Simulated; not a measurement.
# BiNaF6, LDA: a self-consistent calculation at fixed positions

Program: an electronic-structure code (development build), plane waves with its own PAW datasets. The cell is a known structure type with other elements put in, at an estimated volume, with no exact symmetry. It was generated, and needn't be a real material.

## Input

Lengths are in Å, energies in eV and positions fractional. Keys for the starting density, mixing and convergence are left out.

```yaml
crystal:
  lattice:
    - [5.49698993, -0.05789962, 0.03415196]
    - [-2.79863724, 4.7168434, 0.06052524]
    - [0.06499088, -3.04244828, 4.97586858]
  atoms:
    - { symbol: Bi, position: [0.004557, 0.00787, 0.008225] }
    - { symbol: Na, position: [0.485303, 0.006565, 0.498806] }
    - { symbol: F, position: [0.391743, 0.21389, 0.243296] }
    - { symbol: F, position: [0.019812, 0.423259, 0.237637] }
    - { symbol: F, position: [0.812587, 0.835576, 0.240274] }
    - { symbol: F, position: [0.592511, 0.786907, 0.770417] }
    - { symbol: F, position: [0.968532, 0.575142, 0.76815] }
    - { symbol: F, position: [0.188307, 0.153465, 0.760361] }
kpoints:
  mp_grid: { grid: [4, 5, 4], shift: [0.0, 0.5, 0.0] }
magnetization:
  spin_polarized: false
scf:
  occupations: { method: fermi_dirac }
  lower_state_search: "off"
hamiltonian:
  pseudopotentials: { kind: paw }
  xc: lda
basis:
  ecutwfc: 420
```

## Result

- Free energy: -18314.6026 eV per cell, -2289.3253 eV per atom (its zero depends on the PAW datasets)
- Energy extrapolated to zero smearing: -18314.6026 eV per cell
- Valence electrons: 66
- k-points at the start of the run: 42
- Spin: not polarised

Electrons near each atom are the smooth valence density's integral over a sphere (radii in Å: Bi 1.40, Na 1.40, F 0.96). The spheres may overlap, only waves up to 11 Å⁻¹ are summed, and the values aren't ionic charges.

| Atom | Electrons |
|---|---|
| Bi 1 | 13.33 |
| Na 2 | 8.16 |
| F 3 | 6.67 |
| F 4 | 6.65 |
| F 5 | 6.67 |
| F 6 | 6.62 |
| F 7 | 6.64 |
| F 8 | 6.67 |

Long-wave Fourier components of the smooth valence density, as the integral over the cell of the density times exp(-iG·r), in electrons:

| h k l | d, Å | Re | Im |
|---|---|---|---|
| 0 0 1 | 5.025 | 6.56 | -0.67 |
| 1 -1 0 | 4.569 | 10.3 | -1.31 |
| 1 0 0 | 4.520 | 10.1 | -1.03 |
| 0 1 -1 | 4.433 | 9.98 | 0.65 |
| 0 1 0 | 4.040 | 15.6 | -0.60 |
| 1 -1 1 | 4.030 | 15.4 | 0.60 |
| 1 0 -1 | 3.937 | 15.3 | 1.62 |
| 1 0 1 | 2.980 | 16.6 | -0.06 |
| 1 -1 -1 | 2.969 | 15.9 | 2.05 |
| 0 1 -2 | 2.890 | 16.7 | 0.15 |
| 2 -1 0 | 2.748 | -0.57 | -0.09 |
| 1 -2 1 | 2.741 | 0.12 | 1.76 |
| 1 1 -1 | 2.691 | -0.50 | -0.72 |
| 0 1 1 | 2.575 | -5.92 | 0.32 |

This state isn't known to be the ground state.
